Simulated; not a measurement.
# Lu4Cl2Ge4, a composed functional +U: a self-consistent calculation at fixed positions

Program: an electronic-structure code (development build), plane waves with its own PAW datasets. The cell is a known structure type with other elements put in, at an estimated volume. It was generated, and needn't be a real material.

## Input

Lengths are in Å, energies in eV and positions fractional. Keys for the starting density, mixing and convergence are left out.

```yaml
crystal:
  lattice:
    - [7.154658, 0.0, 0.0]
    - [0.0, 7.154658, 0.0]
    - [0.0, 0.0, 4.101904]
  atoms:
    - { symbol: Lu, position: [0.17773, 0.67773, 0.5] }
    - { symbol: Lu, position: [0.32227, 0.17773, 0.5] }
    - { symbol: Lu, position: [0.82227, 0.32227, 0.5] }
    - { symbol: Lu, position: [0.67773, 0.82227, 0.5] }
    - { symbol: Cl, position: [0.0, 0.0, 0.0] }
    - { symbol: Cl, position: [0.5, 0.5, 0.0] }
    - { symbol: Ge, position: [0.37749, 0.87749, 0.0] }
    - { symbol: Ge, position: [0.12251, 0.37749, 0.0] }
    - { symbol: Ge, position: [0.62251, 0.12251, 0.0] }
    - { symbol: Ge, position: [0.87749, 0.62251, 0.0] }
kpoints:
  mp_grid: { grid: [3, 3, 5], shift: [0.5, 0.5, 0.0] }
magnetization:
  spin_polarized: false
scf:
  occupations: { method: fermi_dirac }
  lower_state_search: "off"
hamiltonian:
  pseudopotentials: { kind: paw }
  xc: { exchange: r2scan, correlation: pbesol }
  hubbard:
    projectors: all-electron-ortho-atomic
    sites: [{ species: Lu, l: f, u_eff: 4.76 }]
basis:
  ecutwfc: 500
```

## Result

- Free energy: -78433.0899 eV per cell, -7843.3090 eV per atom (its zero depends on the PAW datasets)
- Energy extrapolated to zero smearing: -78433.0075 eV per cell
- Valence electrons: 170
- k-points at the start of the run: 9
- Spin: not polarised

Electrons near each atom are the smooth valence density's integral over a sphere (radii in Å: Lu 1.40, Cl 1.28, Ge 1.40). The spheres may overlap, only waves up to 11 Å⁻¹ are summed, and the values aren't ionic charges.

| Atom | Electrons |
|---|---|
| Lu 1 | 22.81 |
| Lu 2 | 22.81 |
| Lu 3 | 22.81 |
| Lu 4 | 22.81 |
| Cl 5 | 6.24 |
| Cl 6 | 6.24 |
| Ge 7 | 13.16 |
| Ge 8 | 13.16 |
| Ge 9 | 13.16 |
| Ge 10 | 13.16 |

Eigenvalues of the Hubbard occupation matrices (for one spin):

- Lu 1 4f: 1.00 1.00 1.00 1.00 1.00 1.00 1.00
- Lu 2 4f: 1.00 1.00 1.00 1.00 1.00 1.00 1.00
- Lu 3 4f: 1.00 1.00 1.00 1.00 1.00 1.00 1.00
- Lu 4 4f: 1.00 1.00 1.00 1.00 1.00 1.00 1.00

Long-wave Fourier components of the smooth valence density, as its integral over the cell times exp(-iG·r), in electrons:

| h k l | d, Å | Re | Im |
|---|---|---|---|
| 1 1 0 | 5.059 | -30.7 | 0.00 |
| 1 -1 0 | 5.059 | -30.7 | 0.00 |
| 0 0 1 | 4.102 | -24.4 | 0.00 |
| 0 2 0 | 3.577 | -36.5 | 0.00 |
| 2 0 0 | 3.577 | -36.5 | 0.00 |
| 1 2 0 | 3.200 | -22.1 | 0.00 |
| 1 -2 0 | 3.200 | 22.1 | 0.00 |
| 2 1 0 | 3.200 | 22.1 | 0.00 |
| 2 -1 0 | 3.200 | -22.1 | 0.00 |
| 1 1 1 | 3.186 | 0.73 | 0.00 |
| 1 1 -1 | 3.186 | 0.73 | 0.00 |
| 1 -1 1 | 3.186 | 0.73 | 0.00 |
| 1 -1 -1 | 3.186 | 0.73 | 0.00 |
| 0 2 1 | 2.696 | 46.7 | 0.00 |

This state isn't known to be the ground state.
